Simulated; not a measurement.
# Be2Zr2F8Pb, a composed functional: a self-consistent calculation at fixed positions

Program: an electronic-structure code (development build), plane waves with its own PAW datasets. The cell is a known structure type with other elements put in, at an estimated volume. It was generated, and needn't be a real material.

## Input

Lengths are in Å, energies in eV and positions fractional. Keys for the starting density, mixing and convergence are left out.

```yaml
crystal:
  lattice:
    - [5.079671, 0.0, 0.0]
    - [-2.539835, 4.399125, 0.0]
    - [-2.539835, 1.466372, 6.363165]
  atoms:
    - { symbol: Be, position: [0.407, 0.593, 0.221] }
    - { symbol: Be, position: [0.593, 0.407, 0.779] }
    - { symbol: Zr, position: [0.206, 0.794, 0.618] }
    - { symbol: Zr, position: [0.794, 0.206, 0.382] }
    - { symbol: F, position: [0.33, 0.67, 0.99] }
    - { symbol: F, position: [0.67, 0.33, 0.01] }
    - { symbol: Pb, position: [0.0, 0.0, 0.0] }
    - { symbol: F, position: [0.277, 0.723, 0.293] }
    - { symbol: F, position: [0.277, 0.261, 0.293] }
    - { symbol: F, position: [0.739, 0.723, 0.293] }
    - { symbol: F, position: [0.723, 0.277, 0.707] }
    - { symbol: F, position: [0.261, 0.277, 0.707] }
    - { symbol: F, position: [0.723, 0.739, 0.707] }
kpoints:
  mp_grid: { grid: [4, 4, 3], shift: [0.0, 0.0, 0.5] }
magnetization:
  spin_polarized: false
scf:
  occupations: { method: fermi_dirac }
  lower_state_search: "off"
hamiltonian:
  pseudopotentials: { kind: paw }
  xc: { exchange: pbe, correlation: lda }
basis:
  ecutwfc: 420
```

## Result

- Free energy: -27197.4550 eV per cell, -2092.1119 eV per atom (its zero depends on the PAW datasets)
- Energy extrapolated to zero smearing: -27197.3458 eV per cell
- Valence electrons: 98
- k-points at the start of the run: 17
- Spin: not polarised

Electrons near each atom are the smooth valence density's integral over a sphere (radii in Å: Be 1.31, Zr 1.40, F 0.96, Pb 1.40). The spheres may overlap, only waves up to 11 Å⁻¹ are summed, and the values aren't ionic charges.

| Atom | Electrons |
|---|---|
| Be 1 | 8.58 |
| Be 2 | 8.58 |
| Zr 3 | 10.07 |
| Zr 4 | 10.07 |
| F 5 | 6.84 |
| F 6 | 6.84 |
| Pb 7 | 12.00 |
| F 8 | 6.87 |
| F 9 | 6.87 |
| F 10 | 6.87 |
| F 11 | 6.87 |
| F 12 | 6.87 |
| F 13 | 6.87 |

Long-wave Fourier components of the smooth valence density, as its integral over the cell times exp(-iG·r), in electrons:

| h k l | d, Å | Re | Im |
|---|---|---|---|
| 0 0 1 | 6.363 | 0.24 | 0.00 |
| 0 1 0 | 4.287 | 1.66 | 0.00 |
| 1 -1 -1 | 4.287 | 1.66 | 0.00 |
| 1 0 0 | 4.287 | 1.66 | 0.00 |
| 0 1 1 | 3.995 | 3.05 | 0.00 |
| 1 -1 0 | 3.995 | 3.05 | 0.00 |
| 1 0 -1 | 3.995 | 3.05 | 0.00 |
| 0 1 -1 | 3.235 | -1.33 | 0.00 |
| 1 0 1 | 3.235 | -1.33 | 0.00 |
| 1 -1 -2 | 3.235 | -1.33 | 0.00 |
| 0 0 2 | 3.182 | -9.40 | 0.00 |
| 0 1 2 | 2.883 | 11.8 | 0.00 |
| 1 0 -2 | 2.883 | 11.8 | 0.00 |
| 1 -1 1 | 2.883 | 11.8 | 0.00 |

This state isn't known to be the ground state.
